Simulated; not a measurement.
# Cs4In6, PBE: a self-consistent calculation at fixed positions

Program: an electronic-structure code (development build), plane waves with its own PAW datasets. The cell is strained, with displaced atoms. It was generated, and needn't be a real material.

## Input

Lengths are in Å, energies in eV and positions fractional. Keys for the starting density, mixing and convergence are left out.

```yaml
crystal:
  lattice:
    - [0.000211, 7.055963, 0.000702]
    - [7.05519, 0.000211, 0.000149]
    - [3.527522, 3.527248, -8.429693]
  atoms:
    - { symbol: Cs, position: [0.259885, 0.746439, 0.48611] }
    - { symbol: In, position: [0.982338, 0.296017, 0.012692] }
    - { symbol: In, position: [0.702864, 0.994754, 0.994073] }
    - { symbol: In, position: [0.01449, 0.694887, 0.991559] }
    - { symbol: In, position: [0.307266, 0.010216, 0.986527] }
    - { symbol: In, position: [0.124378, 0.117357, 0.734238] }
    - { symbol: In, position: [0.861468, 0.853701, 0.28413] }
    - { symbol: Cs, position: [0.380071, 0.40284, 0.230913] }
    - { symbol: Cs, position: [0.61414, 0.62309, 0.784075] }
    - { symbol: Cs, position: [0.761587, 0.251704, 0.491696] }
kpoints:
  mp_grid: { grid: [3, 3, 2], shift: [0.5, 0.5, 0.5] }
magnetization:
  spin_polarized: false
scf:
  occupations: { method: gaussian, width: 0.0239 }
  lower_state_search: "off"
hamiltonian:
  pseudopotentials: { kind: paw }
  xc: pbe
basis:
  ecutwfc: 420
```

## Result

- Free energy: -56271.6207 eV per cell, -5627.1621 eV per atom (its zero depends on the PAW datasets)
- Energy extrapolated to zero smearing: -56271.6207 eV per cell
- Valence electrons: 114
- k-points at the start of the run: 9
- Spin: not polarised

Electrons near each atom are the smooth valence density's integral over a sphere (radii in Å: Cs 1.40, In 1.40). The spheres may overlap, only waves up to 11 Å⁻¹ are summed, and the values aren't ionic charges.

| Atom | Electrons |
|---|---|
| Cs 1 | 6.68 |
| In 2 | 11.45 |
| In 3 | 11.46 |
| In 4 | 11.47 |
| In 5 | 11.45 |
| In 6 | 11.42 |
| In 7 | 11.38 |
| Cs 8 | 6.69 |
| Cs 9 | 6.69 |
| Cs 10 | 6.68 |

Long-wave Fourier components of the smooth valence density, as its integral over the cell times exp(-iG·r), in electrons:

| h k l | d, Å | Re | Im |
|---|---|---|---|
| 0 0 1 | 8.430 | 31.6 | 0.18 |
| 1 0 0 | 6.509 | 20.8 | 0.96 |
| 1 0 1 | 6.508 | 19.1 | -0.16 |
| 0 1 0 | 6.508 | 20.4 | 1.69 |
| 0 1 1 | 6.508 | 18.7 | 2.75 |
| 1 1 1 | 4.989 | 7.63 | 0.02 |
| 1 -1 0 | 4.989 | 6.56 | 1.27 |
| 1 0 -1 | 4.396 | 1.75 | -0.23 |
| 0 1 -1 | 4.396 | 3.33 | -4.29 |
| 0 1 2 | 4.396 | -1.62 | 1.47 |
| 1 0 2 | 4.396 | 2.23 | 0.04 |
| 1 1 0 | 4.294 | -1.72 | -0.79 |
| 1 -1 -1 | 4.294 | -6.93 | -0.80 |
| 1 1 2 | 4.293 | -5.73 | -0.14 |

This state isn't known to be the ground state.
